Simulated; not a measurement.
# Se2Ta, r2SCAN: a self-consistent calculation at fixed positions

Program: an electronic-structure code (development build), plane waves with its own PAW datasets. The system is an isolated atom, molecule or cluster in a periodic box.

## Input

Lengths are in Å, energies in eV and positions fractional. Keys for the starting density, mixing and convergence are left out.

```yaml
crystal:
  lattice:
    - [10.653871, 0.0, 0.0]
    - [0.0, 13.420221, 0.0]
    - [0.0, 0.0, 10.618424]
  atoms:
    - { symbol: Se, position: [0.549541167, 0.635730914, 0.446548921], spin: 0.3333 }
    - { symbol: Ta, position: [0.47763509, 0.50425645, 0.562834313], spin: 0.3333 }
    - { symbol: Se, position: [0.450458833, 0.364269086, 0.437165687], spin: 0.3333 }
kpoints:
  mp_grid: { grid: [1, 1, 1], shift: [0.0, 0.0, 0.0] }
magnetization:
  spin_polarized: true
scf:
  occupations: { method: fermi_dirac, width: 0.0189 }
hamiltonian:
  pseudopotentials: { kind: paw }
  xc: r2scan
basis:
  ecutwfc: 500
```

## Result

- Free energy: -20897.8327 eV per cell, -6965.9442 eV per atom (its zero depends on the PAW datasets)
- Energy extrapolated to zero smearing: -20897.8327 eV per cell
- Valence electrons: 45
- k-points at the start of the run: 1
- Spin: collinear
- Total spin moment of the cell: about 1.0 μB

Electrons near each atom are the smooth valence density's integral over a sphere (radii in Å: Se 1.40, Ta 1.40). The spheres may overlap, only waves up to 11 Å⁻¹ are summed, and the values aren't ionic charges. The spin moments are the program's own, from other spheres that don't overlap.

| Atom | Electrons | Spin moment, μB |
|---|---|---|
| Se 1 | 15.07 | -0.05 |
| Ta 2 | 11.16 | 0.46 |
| Se 3 | 15.03 | -0.05 |

Long-wave Fourier components of the smooth valence density, as its integral over the cell times exp(-iG·r), in electrons:

| h k l | d, Å | Re | Im |
|---|---|---|---|
| 0 1 0 | 13.420 | -32.9 | 0.31 |
| 1 0 0 | 10.654 | -41.4 | -1.61 |
| 0 0 1 | 10.618 | -40.2 | -6.77 |
| 1 1 0 | 8.344 | 23.4 | 1.25 |
| 1 -1 0 | 8.344 | 37.3 | 1.84 |
| 0 1 1 | 8.327 | 28.6 | 2.51 |
| 0 1 -1 | 8.327 | 30.1 | -3.53 |
| 1 0 1 | 7.521 | 37.3 | 7.47 |
| 1 0 -1 | 7.521 | 36.8 | -4.79 |
| 0 2 0 | 6.710 | 6.78 | -0.55 |
| 1 1 1 | 6.561 | -20.5 | -1.13 |
| 1 1 -1 | 6.561 | -21.2 | -0.53 |
| 1 -1 1 | 6.561 | -34.4 | -6.87 |
| 1 -1 -1 | 6.561 | -32.4 | 3.28 |

This state isn't known to be the ground state.
